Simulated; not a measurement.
# Sn4Nb10Si2, PBE: a self-consistent calculation at fixed positions

Program: an electronic-structure code (development build), plane waves with its own PAW datasets. The cell is a slab in vacuum. It was generated, and needn't be a real material.

## Input

Lengths are in Å, energies in eV and positions fractional. Keys for the starting density, mixing and convergence are left out.

```yaml
crystal:
  lattice:
    - [7.83785, 0.0, 0.0]
    - [-2.698227, 10.837437, 0.0]
    - [0.0, 0.0, 20.51757667]
  atoms:
    - { symbol: Sn, position: [0.545648, 0.735556, 0.46922457] }
    - { symbol: Sn, position: [0.202976, 0.340479, 0.4875976] }
    - { symbol: Sn, position: [0.544893, 0.071792, 0.46893617] }
    - { symbol: Sn, position: [0.829913, 0.43185, 0.44723376] }
    - { symbol: Nb, position: [0.900823, 0.202813, 0.46920601] }
    - { symbol: Nb, position: [0.82116, 0.609, 0.53416193] }
    - { symbol: Nb, position: [0.211911, 0.596547, 0.4659837] }
    - { symbol: Nb, position: [0.393677, 0.863542, 0.55080959] }
    - { symbol: Nb, position: [0.373168, 0.531927, 0.58572106] }
    - { symbol: Nb, position: [0.996157, 0.409181, 0.58077052] }
    - { symbol: Nb, position: [0.799083, 0.924349, 0.52216428] }
    - { symbol: Nb, position: [0.189046, 0.07059, 0.52744747] }
    - { symbol: Nb, position: [0.503255, 0.50214, 0.41879261] }
    - { symbol: Nb, position: [0.584268, 0.316189, 0.51193126] }
    - { symbol: Si, position: [0.013747, 0.976105, 0.41427894] }
    - { symbol: Si, position: [0.056112, 0.824411, 0.49783133] }
kpoints:
  mp_grid: { grid: [3, 2, 1], shift: [0.5, 0.5, 0.0] }
magnetization:
  spin_polarized: false
scf:
  occupations: { method: fermi_dirac }
  lower_state_search: "off"
hamiltonian:
  pseudopotentials: { kind: paw }
  xc: pbe
efield:
  axis: 3
  dipole_correction: true
  amplitude: 0.003
basis:
  ecutwfc: 420
```

## Result

- Free energy: -70867.4952 eV per cell, -4429.2185 eV per atom (its zero depends on the PAW datasets)
- Energy extrapolated to zero smearing: -70867.0724 eV per cell
- Valence electrons: 194
- k-points at the start of the run: 3
- Spin: not polarised

Electrons near each atom are the smooth valence density's integral over a sphere (radii in Å: Sn 1.40, Nb 1.40, Si 1.40). The spheres may overlap, only waves up to 11 Å⁻¹ are summed, and the values aren't ionic charges.

| Atom | Electrons |
|---|---|
| Sn 1 | 12.51 |
| Sn 2 | 12.56 |
| Sn 3 | 12.32 |
| Sn 4 | 12.63 |
| Nb 5 | 11.26 |
| Nb 6 | 11.05 |
| Nb 7 | 11.16 |
| Nb 8 | 11.12 |
| Nb 9 | 11.01 |
| Nb 10 | 11.11 |
| Nb 11 | 11.16 |
| Nb 12 | 11.05 |
| Nb 13 | 11.18 |
| Nb 14 | 11.24 |
| Si 15 | 3.03 |
| Si 16 | 3.33 |

Long-wave Fourier components of the smooth valence density, as its integral over the cell times exp(-iG·r), in electrons:

| h k l | d, Å | Re | Im |
|---|---|---|---|
| 0 0 1 | 20.518 | -182 | 0.04 |
| 0 1 0 | 10.837 | -28.6 | -8.08 |
| 0 0 2 | 10.259 | 151 | 0.93 |
| 0 1 1 | 9.583 | 21.0 | 8.22 |
| 0 1 -1 | 9.583 | 27.4 | 7.73 |
| 1 0 0 | 7.606 | -10.1 | 1.92 |
| 0 1 2 | 7.450 | -6.44 | -9.60 |
| 0 1 -2 | 7.450 | -18.7 | -5.76 |
| 1 0 1 | 7.131 | 16.1 | 1.36 |
| 1 0 -1 | 7.131 | 2.59 | -6.59 |
| 1 -1 0 | 7.082 | -3.90 | 21.3 |
| 0 0 3 | 6.839 | -109 | -3.29 |
| 1 -1 1 | 6.694 | 2.56 | -21.6 |
| 1 -1 -1 | 6.694 | 5.77 | -16.9 |

This state isn't known to be the ground state.
